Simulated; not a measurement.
# O10Sr2CsTa3, r2SCAN: a self-consistent calculation at fixed positions

Program: an electronic-structure code (development build), plane waves with its own PAW datasets. The cell matches entry 1526809 of the Crystallography Open Database, at 1.000 times its volume per atom.

## Input

Lengths are in Å, energies in eV and positions fractional. Keys for the starting density, mixing and convergence are left out.

```yaml
crystal:
  lattice:
    - [3.899, 0.0, 0.0]
    - [0.0, 3.899, 0.0]
    - [0.0, 0.0, 15.5359]
  atoms:
    - { symbol: O, position: [0.0, 0.5, 0.257] }
    - { symbol: O, position: [0.5, 0.0, 0.257] }
    - { symbol: O, position: [0.0, 0.5, 0.743] }
    - { symbol: O, position: [0.5, 0.0, 0.743] }
    - { symbol: Sr, position: [0.5, 0.5, 0.1442] }
    - { symbol: Sr, position: [0.5, 0.5, 0.8558] }
    - { symbol: O, position: [0.0, 0.0, 0.396] }
    - { symbol: O, position: [0.0, 0.0, 0.604] }
    - { symbol: Cs, position: [0.5, 0.5, 0.5] }
    - { symbol: Ta, position: [0.0, 0.0, 0.2832] }
    - { symbol: Ta, position: [0.0, 0.0, 0.7168] }
    - { symbol: O, position: [0.0, 0.0, 0.128] }
    - { symbol: O, position: [0.0, 0.0, 0.872] }
    - { symbol: O, position: [0.0, 0.5, 0.0] }
    - { symbol: O, position: [0.5, 0.0, 0.0] }
    - { symbol: Ta, position: [0.0, 0.0, 0.0] }
kpoints:
  mp_grid: { grid: [5, 5, 2], shift: [0.0, 0.0, 0.5] }
magnetization:
  spin_polarized: false
scf:
  occupations: { method: gaussian, width: 0.0178 }
  lower_state_search: "off"
hamiltonian:
  pseudopotentials: { kind: paw }
  xc: r2scan
basis:
  ecutwfc: 500
```

## Result

- Free energy: -48339.9463 eV per cell, -3021.2466 eV per atom (its zero depends on the PAW datasets)
- Energy extrapolated to zero smearing: -48339.9463 eV per cell
- Valence electrons: 128
- k-points at the start of the run: 6
- Spin: not polarised

Electrons near each atom are the smooth valence density's integral over a sphere (radii in Å: O 0.95, Sr 1.40, Cs 1.40, Ta 1.40). The spheres may overlap, only waves up to 11 Å⁻¹ are summed, and the values aren't ionic charges.

| Atom | Electrons |
|---|---|
| O 1 | 5.84 |
| O 2 | 5.84 |
| O 3 | 5.84 |
| O 4 | 5.84 |
| Sr 5 | 8.04 |
| Sr 6 | 8.04 |
| O 7 | 5.79 |
| O 8 | 5.79 |
| Cs 9 | 6.69 |
| Ta 10 | 12.13 |
| Ta 11 | 12.13 |
| O 12 | 5.76 |
| O 13 | 5.76 |
| O 14 | 5.87 |
| O 15 | 5.87 |
| Ta 16 | 12.09 |

Long-wave Fourier components of the smooth valence density, as its integral over the cell times exp(-iG·r), in electrons:

| h k l | d, Å | Re | Im |
|---|---|---|---|
| 0 0 1 | 15.536 | 20.3 | 0.00 |
| 0 0 2 | 7.768 | -15.1 | 0.00 |
| 0 0 3 | 5.179 | 11.8 | 0.00 |
| 0 1 0 | 3.899 | 28.7 | 0.00 |
| 1 0 0 | 3.899 | 28.7 | 0.00 |
| 0 0 4 | 3.884 | 24.2 | 0.00 |
| 0 1 1 | 3.782 | 0.78 | 0.00 |
| 0 1 -1 | 3.782 | 0.78 | 0.00 |
| 1 0 1 | 3.782 | 0.78 | 0.00 |
| 1 0 -1 | 3.782 | 0.78 | 0.00 |
| 0 1 2 | 3.485 | -5.18 | 0.00 |
| 0 1 -2 | 3.485 | -5.18 | 0.00 |
| 1 0 2 | 3.485 | -5.18 | 0.00 |
| 1 0 -2 | 3.485 | -5.18 | 0.00 |

This state isn't known to be the ground state.
